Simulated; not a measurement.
# TiNaSe2, PBE: a self-consistent calculation at fixed positions

Program: an electronic-structure code (development build), plane waves with its own PAW datasets. The cell is a known structure type with other elements put in, at an estimated volume. It was generated, and needn't be a real material.

## Input

Lengths are in Å, energies in eV and positions fractional. Keys for the starting density, mixing and convergence are left out.

```yaml
crystal:
  lattice:
    - [1.791771, 3.103436, 0.0]
    - [-1.791771, 3.103436, 0.0]
    - [-1.791771, 1.034475, 7.086508]
  atoms:
    - { symbol: Ti, position: [0.0, 0.0, 0.0] }
    - { symbol: Na, position: [0.5, 0.0, 0.5] }
    - { symbol: Se, position: [0.274, 0.452, 0.822] }
    - { symbol: Se, position: [0.726, 0.548, 0.178] }
kpoints:
  mp_grid: { grid: [6, 6, 3], shift: [0.0, 0.5, 0.0] }
magnetization:
  spin_polarized: false
scf:
  occupations: { method: gaussian, width: 0.2484 }
  lower_state_search: "off"
hamiltonian:
  pseudopotentials: { kind: paw }
  xc: pbe
basis:
  ecutwfc: 420
```

## Result

- Free energy: -14927.8250 eV per cell, -3731.9562 eV per atom (its zero depends on the PAW datasets)
- Energy extrapolated to zero smearing: -14927.7764 eV per cell
- Valence electrons: 53
- k-points at the start of the run: 33
- Spin: not polarised

Electrons near each atom are the smooth valence density's integral over a sphere (radii in Å: Ti 1.40, Na 1.40, Se 1.40). The spheres may overlap, only waves up to 11 Å⁻¹ are summed, and the values aren't ionic charges.

| Atom | Electrons |
|---|---|
| Ti 1 | 11.44 |
| Na 2 | 8.27 |
| Se 3 | 15.37 |
| Se 4 | 15.37 |

Long-wave Fourier components of the smooth valence density, as its integral over the cell times exp(-iG·r), in electrons:

| h k l | d, Å | Re | Im |
|---|---|---|---|
| 0 0 1 | 7.087 | 15.4 | 0.00 |
| 0 0 2 | 3.543 | 0.26 | 0.00 |
| 0 1 1 | 3.071 | -2.57 | 0.00 |
| 1 0 0 | 3.071 | -2.56 | 0.00 |
| 1 1 0 | 3.071 | -2.56 | 0.00 |
| 0 1 0 | 2.979 | -6.90 | 0.00 |
| 1 0 -1 | 2.979 | -6.89 | 0.00 |
| 1 1 1 | 2.979 | -6.89 | 0.00 |
| 0 1 2 | 2.680 | 29.6 | 0.00 |
| 1 0 1 | 2.680 | 29.6 | 0.00 |
| 1 1 -1 | 2.680 | 29.6 | 0.00 |
| 0 1 -1 | 2.507 | -13.0 | 0.00 |
| 1 0 -2 | 2.507 | -13.0 | 0.00 |
| 1 1 2 | 2.507 | -13.0 | 0.00 |

This state isn't known to be the ground state.
